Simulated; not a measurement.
# P2S7NbCs, r2SCAN: a self-consistent calculation at fixed positions

Program: an electronic-structure code (development build), plane waves with its own PAW datasets. The cell is a known structure type with other elements put in, at an estimated volume. It was generated, and needn't be a real material.

## Input

Lengths are in Å, energies in eV and positions fractional. Keys for the starting density, mixing and convergence are left out.

```yaml
crystal:
  lattice:
    - [4.28797747, 4.7449438, 0.0]
    - [4.28797747, -4.7449438, 0.0]
    - [0.95343616, 0.0, -6.64101597]
  atoms:
    - { symbol: P, position: [0.9455, 0.6605, 0.5806] }
    - { symbol: P, position: [0.3395, 0.0545, 0.4194] }
    - { symbol: S, position: [0.6826, 0.6338, 0.7743] }
    - { symbol: S, position: [0.3662, 0.3174, 0.2257] }
    - { symbol: S, position: [0.8561, 0.5295, 0.3352] }
    - { symbol: S, position: [0.4705, 0.1439, 0.6648] }
    - { symbol: S, position: [0.1842, 0.5564, 0.7199] }
    - { symbol: S, position: [0.4436, 0.8158, 0.2801] }
    - { symbol: S, position: [0.0068, 0.9932, 0.5] }
    - { symbol: Nb, position: [0.4975, 0.5025, 0.5] }
    - { symbol: Cs, position: [0.89532, 0.10468, 0.0] }
kpoints:
  mp_grid: { grid: [3, 3, 3], shift: [0.5, 0.5, 0.5] }
magnetization:
  spin_polarized: false
scf:
  occupations: { method: fermi_dirac }
  lower_state_search: "off"
hamiltonian:
  pseudopotentials: { kind: paw }
  xc: r2scan
basis:
  ecutwfc: 500
```

## Result

- Free energy: -18116.1537 eV per cell, -1646.9231 eV per atom (its zero depends on the PAW datasets)
- Energy extrapolated to zero smearing: -18116.0976 eV per cell
- Valence electrons: 74
- k-points at the start of the run: 10
- Spin: not polarised

Electrons near each atom are the smooth valence density's integral over a sphere (radii in Å: P 1.39, S 1.32, Nb 1.40, Cs 1.40). The spheres may overlap, only waves up to 11 Å⁻¹ are summed, and the values aren't ionic charges.

| Atom | Electrons |
|---|---|
| P 1 | 5.68 |
| P 2 | 5.68 |
| S 3 | 5.57 |
| S 4 | 5.57 |
| S 5 | 5.55 |
| S 6 | 5.55 |
| S 7 | 5.59 |
| S 8 | 5.59 |
| S 9 | 5.53 |
| Nb 10 | 11.53 |
| Cs 11 | 6.69 |

Long-wave Fourier components of the smooth valence density, as its integral over the cell times exp(-iG·r), in electrons:

| h k l | d, Å | Re | Im |
|---|---|---|---|
| 0 0 1 | 6.641 | -21.6 | 0.00 |
| 0 1 0 | 6.327 | -8.95 | 0.70 |
| 1 0 0 | 6.327 | -8.95 | -0.70 |
| 0 1 1 | 4.844 | 6.41 | -8.12 |
| 1 0 1 | 4.844 | 6.41 | 8.12 |
| 1 -1 0 | 4.745 | 12.2 | -4.88 |
| 0 1 -1 | 4.356 | 11.4 | -1.62 |
| 1 0 -1 | 4.356 | 11.4 | 1.62 |
| 1 1 0 | 4.245 | 3.71 | 0.00 |
| 1 -1 1 | 3.861 | -6.33 | 10.6 |
| 1 -1 -1 | 3.861 | -6.33 | 10.6 |
| 1 1 1 | 3.832 | -7.88 | 0.00 |
| 1 1 -1 | 3.366 | 2.95 | 0.00 |
| 0 0 2 | 3.321 | 1.56 | 0.00 |

This state isn't known to be the ground state.
